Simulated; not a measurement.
# Lu2Si2O7, PBE: a self-consistent calculation at fixed positions

Program: an electronic-structure code (development build), plane waves with its own PAW datasets. The cell is a slab in vacuum. It was generated, and needn't be a real material.

## Input

Lengths are in Å, energies in eV and positions fractional. Keys for the starting density, mixing and convergence are left out.

```yaml
crystal:
  lattice:
    - [7.926764, 0.0, 0.0]
    - [-0.720049, 5.559747, 0.0]
    - [0.0, 0.0, 20.60984302]
  atoms:
    - { symbol: Lu, position: [0.690062, 0.839847, 0.56126566] }
    - { symbol: Lu, position: [0.92391, 0.387694, 0.5055331] }
    - { symbol: Si, position: [0.472307, 0.317057, 0.51470101] }
    - { symbol: Si, position: [0.15165, 0.878603, 0.55388741] }
    - { symbol: O, position: [0.313847, 0.103896, 0.53263046] }
    - { symbol: O, position: [0.417762, 0.400131, 0.43873434] }
    - { symbol: O, position: [0.739596, 0.657885, 0.47308942] }
    - { symbol: O, position: [0.653537, 0.169607, 0.5170564] }
    - { symbol: O, position: [0.137648, 0.703157, 0.50570019] }
    - { symbol: O, position: [0.958594, 0.012889, 0.55258231] }
    - { symbol: O, position: [0.501183, 0.521072, 0.56009722] }
kpoints:
  mp_grid: { grid: [3, 3, 1], shift: [0.0, 0.5, 0.0] }
magnetization:
  spin_polarized: false
scf:
  occupations: { method: fermi_dirac }
hamiltonian:
  pseudopotentials: { kind: paw }
  xc: pbe
basis:
  ecutwfc: 420
efield:
  axis: 3
  dipole_correction: true
```

## Result

- Free energy: -34711.9392 eV per cell, -3155.6308 eV per atom (its zero depends on the PAW datasets)
- Energy extrapolated to zero smearing: -34711.8428 eV per cell
- Valence electrons: 100
- k-points at the start of the run: 5
- Spin: not polarised

Electrons near each atom are the smooth valence density's integral over a sphere (radii in Å: Lu 1.40, Si 1.40, O 0.95). The spheres may overlap, only waves up to 11 Å⁻¹ are summed, and the values aren't ionic charges.

| Atom | Electrons |
|---|---|
| Lu 1 | 23.08 |
| Lu 2 | 22.67 |
| Si 3 | 7.12 |
| Si 4 | 6.36 |
| O 5 | 5.84 |
| O 6 | 5.51 |
| O 7 | 5.51 |
| O 8 | 5.78 |
| O 9 | 5.95 |
| O 10 | 5.71 |
| O 11 | 5.94 |

Long-wave Fourier components of the smooth valence density, as its integral over the cell times exp(-iG·r), in electrons:

| h k l | d, Å | Re | Im |
|---|---|---|---|
| 0 0 1 | 20.610 | -95.5 | 14.5 |
| 0 0 2 | 10.305 | 83.0 | -26.5 |
| 1 0 0 | 7.861 | 2.87 | 28.3 |
| 1 0 1 | 7.345 | -11.2 | -28.0 |
| 1 0 -1 | 7.345 | 3.29 | -25.8 |
| 0 0 3 | 6.870 | -65.0 | 34.1 |
| 1 0 2 | 6.250 | 20.0 | 24.8 |
| 1 0 -2 | 6.250 | -6.15 | 21.0 |
| 0 1 0 | 5.560 | -6.23 | 2.75 |
| 0 1 1 | 5.368 | 0.66 | 5.71 |
| 0 1 -1 | 5.368 | 12.8 | -8.90 |
| 1 0 3 | 5.173 | -27.7 | -19.5 |
| 1 0 -3 | 5.173 | 5.27 | -14.8 |
| 0 0 4 | 5.152 | 45.0 | -36.7 |

This state isn't known to be the ground state.
